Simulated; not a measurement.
# CoPtO3, r2SCAN +U: a self-consistent calculation at fixed positions

Program: an electronic-structure code (development build), plane waves with its own PAW datasets. The cell is a known structure type with other elements put in, then strained and with its atoms displaced. It was generated, and needn't be a real material.

## Input

Lengths are in Å, energies in eV and positions fractional. Keys for the starting density, mixing and convergence are left out.

```yaml
crystal:
  lattice:
    - [3.594877, 0.026983, -0.032658]
    - [0.026983, 3.453562, 0.085173]
    - [-0.032658, 0.085173, 3.440637]
  atoms:
    - { symbol: Co, position: [0.506997, 0.478084, 0.49102] }
    - { symbol: Pt, position: [0.979658, 0.011577, 0.023376] }
    - { symbol: O, position: [0.444039, 0.493421, 0.027569] }
    - { symbol: O, position: [0.019136, 0.530558, 0.526739] }
    - { symbol: O, position: [0.487528, 0.998967, 0.497625] }
kpoints:
  mp_grid: { grid: [5, 5, 5], shift: [0.5, 0.5, 0.0] }
magnetization:
  spin_polarized: true
scf:
  occupations: { method: fermi_dirac }
hamiltonian:
  pseudopotentials: { kind: paw }
  xc: r2scan
  hubbard:
    projectors: all-electron-ortho-atomic
    sites: [{ species: Co, l: d, u_eff: 5.53 }]
basis:
  ecutwfc: 500
```

## Result

- Free energy: -19361.4116 eV per cell, -3872.2823 eV per atom (its zero depends on the PAW datasets)
- Energy extrapolated to zero smearing: -19361.3579 eV per cell
- Valence electrons: 53
- k-points at the start of the run: 63
- Spin: collinear
- Total spin moment of the cell: about 1.9 μB

Electrons near each atom are the smooth valence density's integral over a sphere (radii in Å: Co 1.39, Pt 1.40, O 0.95). The spheres may overlap, only waves up to 11 Å⁻¹ are summed, and the values aren't ionic charges. The spin moments are the program's own, from other spheres that don't overlap.

| Atom | Electrons | Spin moment, μB |
|---|---|---|
| Co 1 | 20.17 | 0.01 |
| Pt 2 | 16.61 | 0.92 |
| O 3 | 5.89 | 0.29 |
| O 4 | 5.76 | 0.23 |
| O 5 | 5.86 | 0.31 |

Eigenvalues of the Hubbard occupation matrices (spin up; spin down):

- Co 1 3d: 0.30 0.34 0.98 0.99 0.99; 0.33 0.37 0.96 0.97 0.98

Long-wave Fourier components of the smooth valence density, as its integral over the cell times exp(-iG·r), in electrons:

| h k l | d, Å | Re | Im |
|---|---|---|---|
| 1 0 0 | 3.594 | -5.75 | -0.47 |
| 0 1 0 | 3.450 | -5.74 | -1.95 |
| 0 0 1 | 3.437 | -6.04 | -2.60 |
| 1 1 0 | 2.509 | 16.2 | 3.90 |
| 1 0 -1 | 2.508 | 16.5 | -0.59 |
| 0 1 1 | 2.498 | 15.6 | -0.68 |
| 1 -1 0 | 2.469 | 15.6 | 0.35 |
| 1 0 1 | 2.461 | 16.3 | 0.73 |
| 0 1 -1 | 2.377 | 15.6 | 0.66 |
| 1 -1 -1 | 2.053 | 5.77 | 7.02 |
| 1 1 1 | 2.049 | 5.98 | -2.56 |
| 1 1 -1 | 2.005 | 5.41 | 2.36 |
| 1 -1 1 | 1.961 | 5.72 | 1.88 |
| 2 0 0 | 1.797 | 20.8 | 2.06 |

This state isn't known to be the ground state.
